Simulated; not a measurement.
# Te4Al2Cd, PBE0: a self-consistent calculation at fixed positions

Program: an electronic-structure code (development build), plane waves with its own PAW datasets. The cell is a known structure type with other elements put in, then strained and with its atoms displaced. It was generated, and needn't be a real material.

## Input

Lengths are in Å, energies in eV and positions fractional. Keys for the starting density, mixing and convergence are left out.

```yaml
crystal:
  lattice:
    - [0.01632, 6.003057, -0.0224]
    - [5.899072, 0.01632, 0.014762]
    - [2.943979, 3.030502, -5.780267]
  atoms:
    - { symbol: Te, position: [0.38009, 0.357446, 0.732364] }
    - { symbol: Te, position: [0.54761, 0.123651, 0.305248] }
    - { symbol: Te, position: [0.916932, 0.825245, 0.726724] }
    - { symbol: Te, position: [0.1045, 0.606772, 0.285997] }
    - { symbol: Al, position: [0.713148, 0.217336, 0.518527] }
    - { symbol: Al, position: [0.473304, 0.471541, 0.010081] }
    - { symbol: Cd, position: [0.029326, 0.00335, 0.963145] }
kpoints:
  mp_grid: { grid: [2, 2, 2], shift: [0, 0, 0] }
magnetization:
  spin_polarized: false
scf:
  occupations: { method: cold, width: 0.0401 }
hamiltonian:
  pseudopotentials: { kind: paw }
  xc: pbe0
basis:
  ecutwfc: 420
```

## Result

The hybrid ran on the mesh above. Its free energy and density were then corrected to a 4×4×3 mesh, by adding the change that a PBE run showed between the two meshes.

- Free energy: -37269.3642 eV per cell, -5324.1949 eV per atom (its zero depends on the PAW datasets)
- Valence electrons: 90
- k-points at the start of the run: 8
- Spin: not polarised

Electrons near each atom are the smooth valence density's integral over a sphere (radii in Å: Te 1.40, Al 1.40, Cd 1.40). The spheres may overlap, only waves up to 11 Å⁻¹ are summed, and the values aren't ionic charges.

| Atom | Electrons |
|---|---|
| Te 1 | 14.48 |
| Te 2 | 14.35 |
| Te 3 | 14.19 |
| Te 4 | 14.23 |
| Al 5 | 2.40 |
| Al 6 | 2.12 |
| Cd 7 | 18.98 |

Long-wave Fourier components of the smooth valence density, as the integral over the cell of the density times exp(-iG·r), in electrons:

| h k l | d, Å | Re | Im |
|---|---|---|---|
| 0 0 1 | 5.776 | 6.00 | 4.97 |
| 1 0 1 | 5.343 | 15.4 | 2.99 |
| 1 0 0 | 5.311 | 14.6 | -8.40 |
| 0 1 0 | 5.264 | 12.8 | -1.84 |
| 0 1 1 | 5.243 | 12.1 | 4.81 |
| 1 1 1 | 4.219 | 16.3 | -2.26 |
| 1 -1 0 | 4.196 | 15.0 | -16.4 |
| 1 1 2 | 3.410 | 17.9 | -36.3 |
| 1 -1 1 | 3.409 | 21.5 | 41.4 |
| 1 1 0 | 3.404 | 6.76 | 37.8 |
| 1 -1 -1 | 3.381 | 15.4 | -40.5 |
| 1 0 2 | 3.252 | 12.7 | 5.97 |
| 0 1 -1 | 3.232 | 13.8 | -1.80 |
| 1 0 -1 | 3.231 | 14.8 | -8.53 |

This state isn't known to be the ground state.
